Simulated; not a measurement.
# SrIC2, r2SCAN50: a self-consistent calculation at fixed positions

Program: an electronic-structure code (development build), plane waves with its own PAW datasets. The cell is a known structure type with other elements put in, then strained and with its atoms displaced. It was generated, and needn't be a real material.

## Input

Lengths are in Å, energies in eV and positions fractional. Keys for the starting density, mixing and convergence are left out.

```yaml
crystal:
  lattice:
    - [4.703754, 0.085725, 0.054741]
    - [0.085725, 4.728924, -0.04898]
    - [0.04766, -0.042645, 4.035638]
  atoms:
    - { symbol: Sr, position: [0.537914, 0.492235, 0.544911] }
    - { symbol: I, position: [0.996903, 0.024419, 0.977629] }
    - { symbol: C, position: [0.515369, 0.966822, 0.978961] }
    - { symbol: C, position: [0.99035, 0.478955, 0.99555] }
kpoints:
  mp_grid: { grid: [2, 2, 3], shift: [0, 0, 0] }
magnetization:
  spin_polarized: false
scf:
  occupations: { method: fermi_dirac }
hamiltonian:
  pseudopotentials: { kind: paw }
  xc: r2scan50
basis:
  ecutwfc: 500
```

## Result

The hybrid ran on the mesh above. Its free energy and density were then corrected to a 4×4×5 mesh, by adding the change that an r2SCAN run showed between the two meshes.

- Free energy: -11576.4077 eV per cell, -2894.1019 eV per atom (its zero depends on the PAW datasets)
- Valence electrons: 35
- k-points at the start of the run: 8
- Spin: not polarised

Electrons near each atom are the smooth valence density's integral over a sphere (radii in Å: Sr 1.40, I 1.40, C 1.06). The spheres may overlap, only waves up to 11 Å⁻¹ are summed, and the values aren't ionic charges.

| Atom | Electrons |
|---|---|
| Sr 1 | 7.96 |
| I 2 | 15.04 |
| C 3 | 3.31 |
| C 4 | 3.39 |

Long-wave Fourier components of the smooth valence density, as its integral over the cell times exp(-iG·r), in electrons:

| h k l | d, Å | Re | Im |
|---|---|---|---|
| 0 1 0 | 4.726 | 6.08 | -2.07 |
| 1 0 0 | 4.700 | 6.53 | 2.40 |
| 0 0 1 | 4.034 | 12.3 | 3.91 |
| 1 1 0 | 3.396 | 10.8 | -3.30 |
| 1 -1 0 | 3.273 | 10.4 | 1.35 |
| 0 1 -1 | 3.101 | 14.2 | -1.45 |
| 1 0 1 | 3.098 | 14.2 | -0.60 |
| 0 1 1 | 3.036 | 14.3 | -0.81 |
| 1 0 -1 | 3.026 | 14.6 | -0.40 |
| 1 1 1 | 2.600 | 1.79 | 0.92 |
| 1 1 -1 | 2.595 | 0.88 | -3.02 |
| 1 -1 1 | 2.582 | 1.40 | 5.13 |
| 1 -1 -1 | 2.503 | 1.57 | 1.19 |
| 0 2 0 | 2.363 | 13.8 | -1.04 |

This state isn't known to be the ground state.
